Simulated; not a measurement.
# Mo6Os2, PBE: a self-consistent calculation at fixed positions

Program: an electronic-structure code (development build), plane waves with its own PAW datasets. The cell is disordered. It was generated, and needn't be a real material.

## Input

Lengths are in Å, energies in eV and positions fractional. Keys for the starting density, mixing and convergence are left out.

```yaml
crystal:
  lattice:
    - [5.291563, 0.075071, -0.395221]
    - [0.232865, 4.592299, 0.355761]
    - [0.328417, -0.367642, 5.32421]
  atoms:
    - { symbol: Mo, position: [0.597634, 0.312458, 0.700538] }
    - { symbol: Mo, position: [0.506942, 0.943332, 0.37225] }
    - { symbol: Mo, position: [0.200132, 0.034757, 0.729851] }
    - { symbol: Mo, position: [0.89815, 0.113856, 0.070287] }
    - { symbol: Mo, position: [0.587603, 0.497735, 0.152421] }
    - { symbol: Mo, position: [0.957137, 0.75303, 0.413888] }
    - { symbol: Os, position: [0.203758, 0.334314, 0.335118] }
    - { symbol: Os, position: [0.700555, 0.795451, 0.789453] }
kpoints:
  mp_grid: { grid: [4, 4, 4], shift: [0.0, 0.5, 0.5] }
magnetization:
  spin_polarized: false
scf:
  occupations: { method: fermi_dirac }
  lower_state_search: "off"
hamiltonian:
  pseudopotentials: { kind: paw }
  xc: pbe
basis:
  ecutwfc: 420
```

## Result

- Free energy: -52494.2061 eV per cell, -6561.7758 eV per atom (its zero depends on the PAW datasets)
- Energy extrapolated to zero smearing: -52494.0797 eV per cell
- Valence electrons: 116
- k-points at the start of the run: 32
- Spin: not polarised

Electrons near each atom are the smooth valence density's integral over a sphere (radii in Å: Mo 1.40, Os 1.40). The spheres may overlap, only waves up to 11 Å⁻¹ are summed, and the values aren't ionic charges.

| Atom | Electrons |
|---|---|
| Mo 1 | 13.27 |
| Mo 2 | 13.48 |
| Mo 3 | 13.05 |
| Mo 4 | 13.52 |
| Mo 5 | 13.40 |
| Mo 6 | 13.38 |
| Os 7 | 15.55 |
| Os 8 | 15.64 |

Long-wave Fourier components of the smooth valence density, as its integral over the cell times exp(-iG·r), in electrons:

| h k l | d, Å | Re | Im |
|---|---|---|---|
| 0 0 1 | 5.346 | -9.25 | -4.67 |
| 1 0 0 | 5.297 | -7.02 | 11.9 |
| 0 1 0 | 4.604 | 11.2 | -3.77 |
| 1 0 -1 | 3.791 | 8.03 | 18.1 |
| 1 0 1 | 3.736 | -6.88 | 7.92 |
| 1 1 0 | 3.581 | -6.52 | -1.12 |
| 0 1 1 | 3.510 | -5.26 | 5.68 |
| 0 1 -1 | 3.467 | 1.72 | -16.4 |
| 1 -1 0 | 3.378 | 21.5 | -3.83 |
| 1 1 -1 | 2.975 | 13.3 | -12.1 |
| 1 1 1 | 2.975 | 22.1 | -5.74 |
| 1 -1 -1 | 2.879 | -5.47 | 7.34 |
| 1 -1 1 | 2.832 | 18.5 | 11.1 |
| 0 0 2 | 2.673 | -17.9 | 6.21 |

This state isn't known to be the ground state.
